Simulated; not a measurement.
# O2NiNa, r2SCANh: a self-consistent calculation at fixed positions

Program: an electronic-structure code (development build), plane waves with its own PAW datasets. The cell matches entry 4124638 of the Crystallography Open Database, at 0.978 times its volume per atom.

## Input

Lengths are in Å, energies in eV and positions fractional. Keys for the starting density, mixing and convergence are left out.

```yaml
crystal:
  lattice:
    - [2.64492318, 1.41922707, 0.0]
    - [2.64492318, -1.41922707, 0.0]
    - [1.94291193, 0.0, -5.1965545]
  atoms:
    - { symbol: O, position: [0.278, 0.278, 0.205] }
    - { symbol: O, position: [0.722, 0.722, 0.795] }
    - { symbol: Ni, position: [0.0, 0.0, 0.0], spin: 2.0 }
    - { symbol: Na, position: [0.5, 0.5, 0.5] }
kpoints:
  mp_grid: { grid: [4, 4, 2], shift: [0, 0, 0] }
magnetization:
  spin_polarized: true
scf:
  occupations: { method: fermi_dirac, width: 0.0154 }
hamiltonian:
  pseudopotentials: { kind: paw }
  xc: r2scanh
basis:
  ecutwfc: 500
```

## Result

The hybrid ran on the mesh above. Its free energy and density were then corrected to a 7×7×4 mesh, by adding the change that an r2SCAN run showed between the two meshes.

- Free energy: -8469.9642 eV per cell, -2117.4911 eV per atom (its zero depends on the PAW datasets)
- Valence electrons: 39
- k-points at the start of the run: 14
- Spin: collinear
- Total spin moment of the cell: about 1.0 μB

Electrons near each atom are the smooth valence density's integral over a sphere (radii in Å: O 0.95, Ni 1.38, Na 1.40). The spheres may overlap, only waves up to 11 Å⁻¹ are summed, and the values aren't ionic charges. The spin moments are the program's own, from other spheres that don't overlap.

| Atom | Electrons | Spin moment, μB |
|---|---|---|
| O 1 | 5.70 | 0.01 |
| O 2 | 5.70 | 0.01 |
| Ni 3 | 18.13 | 0.94 |
| Na 4 | 8.66 | 0.00 |

Long-wave Fourier components of the smooth valence density, as its integral over the cell times exp(-iG·r), in electrons:

| h k l | d, Å | Re | Im |
|---|---|---|---|
| 0 0 1 | 5.197 | 11.2 | 0.00 |
| 1 1 1 | 2.621 | 6.78 | 0.00 |
| 0 0 2 | 2.598 | 11.8 | 0.00 |
| 1 1 0 | 2.477 | 10.9 | 0.00 |
| 0 1 0 | 2.463 | 4.64 | 0.00 |
| 1 0 0 | 2.463 | 4.64 | 0.00 |
| 0 1 1 | 2.393 | 10.4 | 0.00 |
| 1 0 1 | 2.393 | 10.4 | 0.00 |
| 1 1 2 | 2.224 | 23.7 | 0.00 |
| 0 1 -1 | 2.089 | 22.1 | 0.00 |
| 1 0 -1 | 2.089 | 22.1 | 0.00 |
| 1 1 -1 | 1.983 | 1.58 | 0.00 |
| 0 1 2 | 1.967 | 2.84 | 0.00 |
| 1 0 2 | 1.967 | 2.84 | 0.00 |

This state isn't known to be the ground state.
